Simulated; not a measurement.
# H4Ga10, a composed functional: a self-consistent calculation at fixed positions

Program: an electronic-structure code (development build), plane waves with its own PAW datasets. The cell is a known structure type with other elements put in, then strained and with its atoms displaced. It was generated, and needn't be a real material.

## Input

Lengths are in Å, energies in eV and positions fractional. Keys for the starting density, mixing and convergence are left out.

```yaml
crystal:
  lattice:
    - [8.611134, 0.028309, 0.018259]
    - [0.028309, 8.635471, 0.005418]
    - [0.005483, 0.001627, 2.595728]
  atoms:
    - { symbol: H, position: [0.319294, 0.825206, 0.513104] }
    - { symbol: H, position: [0.183342, 0.322379, 0.477407] }
    - { symbol: H, position: [0.675474, 0.17816, 0.500064] }
    - { symbol: H, position: [0.818149, 0.678365, 0.498751] }
    - { symbol: Ga, position: [0.295699, 0.55759, 0.990495] }
    - { symbol: Ga, position: [0.438575, 0.293874, 0.991892] }
    - { symbol: Ga, position: [0.700883, 0.438152, 0.998177] }
    - { symbol: Ga, position: [0.558182, 0.705615, 0.008084] }
    - { symbol: Ga, position: [0.792142, 0.938618, 0.027779] }
    - { symbol: Ga, position: [0.936736, 0.202907, 0.001081] }
    - { symbol: Ga, position: [0.208063, 0.059938, 0.996275] }
    - { symbol: Ga, position: [0.065623, 0.795568, 0.993854] }
    - { symbol: Ga, position: [0.493697, 0.002689, 0.005785] }
    - { symbol: Ga, position: [0.999584, 0.504625, 0.989221] }
kpoints:
  mp_grid: { grid: [2, 2, 7], shift: [0.5, 0.0, 0.0] }
magnetization:
  spin_polarized: false
scf:
  occupations: { method: fermi_dirac, width: 0.038 }
  lower_state_search: "off"
hamiltonian:
  pseudopotentials: { kind: paw }
  xc: { exchange: r2scan, correlation: pbesol }
basis:
  ecutwfc: 500
```

## Result

- Free energy: -38010.2649 eV per cell, -2715.0189 eV per atom (its zero depends on the PAW datasets)
- Energy extrapolated to zero smearing: -38010.2547 eV per cell
- Valence electrons: 134
- k-points at the start of the run: 14
- Spin: not polarised

Electrons near each atom are the smooth valence density's integral over a sphere (radii in Å: H 0.66, Ga 1.40). The spheres may overlap, only waves up to 11 Å⁻¹ are summed, and the values aren't ionic charges.

| Atom | Electrons |
|---|---|
| H 1 | 0.54 |
| H 2 | 0.53 |
| H 3 | 0.53 |
| H 4 | 0.53 |
| Ga 5 | 12.12 |
| Ga 6 | 12.14 |
| Ga 7 | 12.10 |
| Ga 8 | 12.10 |
| Ga 9 | 12.07 |
| Ga 10 | 12.08 |
| Ga 11 | 12.13 |
| Ga 12 | 12.11 |
| Ga 13 | 12.26 |
| Ga 14 | 12.21 |

Long-wave Fourier components of the smooth valence density, as its integral over the cell times exp(-iG·r), in electrons:

| h k l | d, Å | Re | Im |
|---|---|---|---|
| 0 1 0 | 8.635 | 0.29 | -0.04 |
| 1 0 0 | 8.611 | -1.10 | -0.95 |
| 1 1 0 | 6.118 | 0.47 | 0.34 |
| 1 -1 0 | 6.077 | -0.19 | -0.99 |
| 0 2 0 | 4.318 | 14.4 | -0.63 |
| 2 0 0 | 4.306 | 13.4 | 0.62 |
| 1 2 0 | 3.870 | -16.3 | -1.15 |
| 2 1 0 | 3.863 | 16.7 | 1.21 |
| 1 -2 0 | 3.849 | 16.2 | -0.05 |
| 2 -1 0 | 3.843 | -18.0 | 0.75 |
| 2 2 0 | 3.059 | -23.8 | -0.83 |
| 2 -2 0 | 3.039 | -26.3 | 2.19 |
| 0 3 0 | 2.878 | -0.73 | 0.01 |
| 3 0 0 | 2.870 | -0.16 | -0.81 |

This state isn't known to be the ground state.
